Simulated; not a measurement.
# O6Ba2MoCo, PBE: a self-consistent calculation at fixed positions

Program: an electronic-structure code (development build), plane waves with its own PAW datasets. The cell is strained, with displaced atoms. It was generated, and needn't be a real material.

## Input

Lengths are in Å, energies in eV and positions fractional. Keys for the starting density, mixing and convergence are left out.

```yaml
crystal:
  lattice:
    - [0.042034, 4.021439, 4.034002]
    - [4.09055, 0.011708, 4.064328]
    - [4.103858, 4.065074, -0.0016]
  atoms:
    - { symbol: O, position: [0.749534, 0.238407, 0.270518] }
    - { symbol: O, position: [0.245041, 0.746786, 0.287725] }
    - { symbol: O, position: [0.253251, 0.742173, 0.753918] }
    - { symbol: O, position: [0.735892, 0.297471, 0.730638] }
    - { symbol: O, position: [0.263471, 0.268214, 0.751409] }
    - { symbol: O, position: [0.749289, 0.713678, 0.267557] }
    - { symbol: Ba, position: [0.243165, 0.282868, 0.235681] }
    - { symbol: Ba, position: [0.739294, 0.739493, 0.750828] }
    - { symbol: Mo, position: [0.4861, 0.485394, 0.501735] }
    - { symbol: Co, position: [0.99925, 0.006282, 0.985216] }
kpoints:
  mp_grid: { grid: [4, 4, 4], shift: [0.5, 0.5, 0.5] }
magnetization:
  spin_polarized: false
scf:
  occupations: { method: fermi_dirac }
  lower_state_search: "off"
hamiltonian:
  pseudopotentials: { kind: paw }
  xc: pbe
basis:
  ecutwfc: 420
```

## Result

- Free energy: -25391.6654 eV per cell, -2539.1665 eV per atom (its zero depends on the PAW datasets)
- Energy extrapolated to zero smearing: -25391.5800 eV per cell
- Valence electrons: 87
- k-points at the start of the run: 32
- Spin: not polarised

Electrons near each atom are the smooth valence density's integral over a sphere (radii in Å: O 0.95, Ba 1.40, Mo 1.40, Co 1.39). The spheres may overlap, only waves up to 11 Å⁻¹ are summed, and the values aren't ionic charges.

| Atom | Electrons |
|---|---|
| O 1 | 5.67 |
| O 2 | 5.72 |
| O 3 | 5.66 |
| O 4 | 5.69 |
| O 5 | 5.78 |
| O 6 | 5.66 |
| Ba 7 | 7.42 |
| Ba 8 | 7.42 |
| Mo 9 | 13.83 |
| Co 10 | 16.48 |

Long-wave Fourier components of the smooth valence density, as its integral over the cell times exp(-iG·r), in electrons:

| h k l | d, Å | Re | Im |
|---|---|---|---|
| 0 0 1 | 4.704 | 1.75 | 1.69 |
| 1 1 1 | 4.701 | 3.03 | -0.54 |
| 0 1 0 | 4.684 | -0.78 | -1.19 |
| 1 0 0 | 4.637 | 3.27 | -0.76 |
| 0 1 1 | 4.076 | 23.0 | -0.05 |
| 1 1 0 | 4.050 | 23.4 | 0.93 |
| 1 0 1 | 4.037 | 23.4 | -0.87 |
| 1 1 2 | 2.888 | 17.2 | 5.11 |
| 1 2 1 | 2.883 | 16.7 | -0.98 |
| 0 1 -1 | 2.871 | 17.4 | -0.70 |
| 1 0 -1 | 2.863 | 16.7 | -0.05 |
| 1 -1 0 | 2.849 | 16.9 | -0.65 |
| 2 1 1 | 2.848 | 16.7 | 4.17 |
| 1 2 2 | 2.466 | 2.38 | -0.03 |

This state isn't known to be the ground state.
